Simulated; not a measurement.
# In3H, a composed functional: a self-consistent calculation at fixed positions

Program: an electronic-structure code (development build), plane waves with its own PAW datasets. The cell is a known structure type with other elements put in, at an estimated volume. It was generated, and needn't be a real material.

## Input

Lengths are in Å, energies in eV and positions fractional. Keys for the starting density, mixing and convergence are left out.

```yaml
crystal:
  lattice:
    - [4.345176, 0.0, 0.0]
    - [0.0, 4.345176, 0.0]
    - [0.0, 0.0, 4.345176]
  atoms:
    - { symbol: In, position: [0.0, 0.5, 0.5] }
    - { symbol: In, position: [0.5, 0.0, 0.5] }
    - { symbol: In, position: [0.5, 0.5, 0.0] }
    - { symbol: H, position: [0.0, 0.0, 0.0] }
kpoints:
  mp_grid: { grid: [3, 3, 3], shift: [0, 0, 0] }
magnetization:
  spin_polarized: false
scf:
  occupations: { method: fermi_dirac }
hamiltonian:
  pseudopotentials: { kind: paw }
  xc:
    exchange: pbe
    correlation: pbe
    exx: [{ coeff: 0.284, omega: 0.948 }, { coeff: 0.035 }]
basis:
  ecutwfc: 420
```

## Result

The hybrid ran on the mesh above. Its free energy and density were then corrected to a 4×4×4 mesh, by adding the change that a PBE run showed between the two meshes.

- Free energy: -16819.5386 eV per cell, -4204.8846 eV per atom (its zero depends on the PAW datasets)
- Valence electrons: 40
- k-points at the start of the run: 4
- Spin: not polarised

Electrons near each atom are the smooth valence density's integral over a sphere (radii in Å: In 1.40, H 0.66). The spheres may overlap, only waves up to 11 Å⁻¹ are summed, and the values aren't ionic charges.

| Atom | Electrons |
|---|---|
| In 1 | 11.43 |
| In 2 | 11.43 |
| In 3 | 11.43 |
| H 4 | 0.49 |

Long-wave Fourier components of the smooth valence density, as its integral over the cell times exp(-iG·r), in electrons:

| h k l | d, Å | Re | Im |
|---|---|---|---|
| 0 0 1 | 4.345 | -8.86 | 0.00 |
| 0 1 0 | 4.345 | -8.86 | 0.00 |
| 1 0 0 | 4.345 | -8.86 | 0.00 |
| 0 1 1 | 3.072 | -6.92 | 0.00 |
| 0 1 -1 | 3.072 | -6.92 | 0.00 |
| 1 0 1 | 3.072 | -6.92 | 0.00 |
| 1 0 -1 | 3.072 | -6.92 | 0.00 |
| 1 1 0 | 3.072 | -6.92 | 0.00 |
| 1 -1 0 | 3.072 | -6.92 | 0.00 |
| 1 1 1 | 2.509 | 19.5 | 0.00 |
| 1 1 -1 | 2.509 | 19.5 | 0.00 |
| 1 -1 1 | 2.509 | 19.5 | 0.00 |
| 1 -1 -1 | 2.509 | 19.5 | 0.00 |
| 0 0 2 | 2.173 | 16.4 | 0.00 |

This state isn't known to be the ground state.
